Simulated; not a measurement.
# ZnAs2K4, BLYP: a self-consistent calculation at fixed positions

Program: an electronic-structure code (development build), plane waves with its own PAW datasets. The cell is a known structure type with other elements put in, then strained and with its atoms displaced. It was generated, and needn't be a real material.

## Input

Lengths are in Å, energies in eV and positions fractional. Keys for the starting density, mixing and convergence are left out.

```yaml
crystal:
  lattice:
    - [5.66986, 0.005233, -0.00895]
    - [-2.830398, 4.881558, -0.001995]
    - [-0.01677, -3.267589, 8.657175]
  atoms:
    - { symbol: Zn, position: [0.006606, 0.989378, 0.995544] }
    - { symbol: As, position: [0.089005, 0.162057, 0.252656] }
    - { symbol: As, position: [0.922762, 0.841325, 0.750862] }
    - { symbol: K, position: [0.418906, 0.796852, 0.174245] }
    - { symbol: K, position: [0.611348, 0.228732, 0.827073] }
    - { symbol: K, position: [0.216142, 0.410605, 0.63051] }
    - { symbol: K, position: [0.770289, 0.574679, 0.375254] }
kpoints:
  mp_grid: { grid: [4, 4, 2], shift: [0.5, 0.5, 0.0] }
magnetization:
  spin_polarized: false
scf:
  occupations: { method: fermi_dirac, width: 0.0598 }
  lower_state_search: "off"
hamiltonian:
  pseudopotentials: { kind: paw }
  xc: blyp
basis:
  ecutwfc: 420
```

## Result

- Free energy: -19239.4731 eV per cell, -2748.4962 eV per atom (its zero depends on the PAW datasets)
- Energy extrapolated to zero smearing: -19239.4731 eV per cell
- Valence electrons: 78
- k-points at the start of the run: 16
- Spin: not polarised

Electrons near each atom are the smooth valence density's integral over a sphere (radii in Å: Zn 1.40, As 1.40, K 1.40). The spheres may overlap, only waves up to 11 Å⁻¹ are summed, and the values aren't ionic charges.

| Atom | Electrons |
|---|---|
| Zn 1 | 11.68 |
| As 2 | 14.17 |
| As 3 | 14.27 |
| K 4 | 7.86 |
| K 5 | 7.86 |
| K 6 | 7.84 |
| K 7 | 7.85 |

Long-wave Fourier components of the smooth valence density, as its integral over the cell times exp(-iG·r), in electrons:

| h k l | d, Å | Re | Im |
|---|---|---|---|
| 0 0 1 | 8.653 | 7.42 | 0.47 |
| 1 0 0 | 4.819 | 23.8 | -0.09 |
| 1 -1 0 | 4.816 | 27.7 | -1.59 |
| 0 1 -1 | 4.802 | 25.0 | 1.42 |
| 1 0 -1 | 4.597 | 13.2 | -1.84 |
| 1 -1 1 | 4.582 | 13.1 | -1.03 |
| 0 1 0 | 4.567 | 14.8 | -0.22 |
| 0 0 2 | 4.326 | -23.1 | 1.19 |
| 1 -1 -1 | 3.913 | -7.95 | -0.92 |
| 0 1 -2 | 3.907 | -8.32 | 1.28 |
| 1 0 1 | 3.907 | -6.00 | 1.71 |
| 1 0 -2 | 3.574 | 11.6 | -0.65 |
| 1 -1 2 | 3.561 | 11.2 | -0.19 |
| 0 1 1 | 3.553 | 12.2 | 0.65 |

This state isn't known to be the ground state.
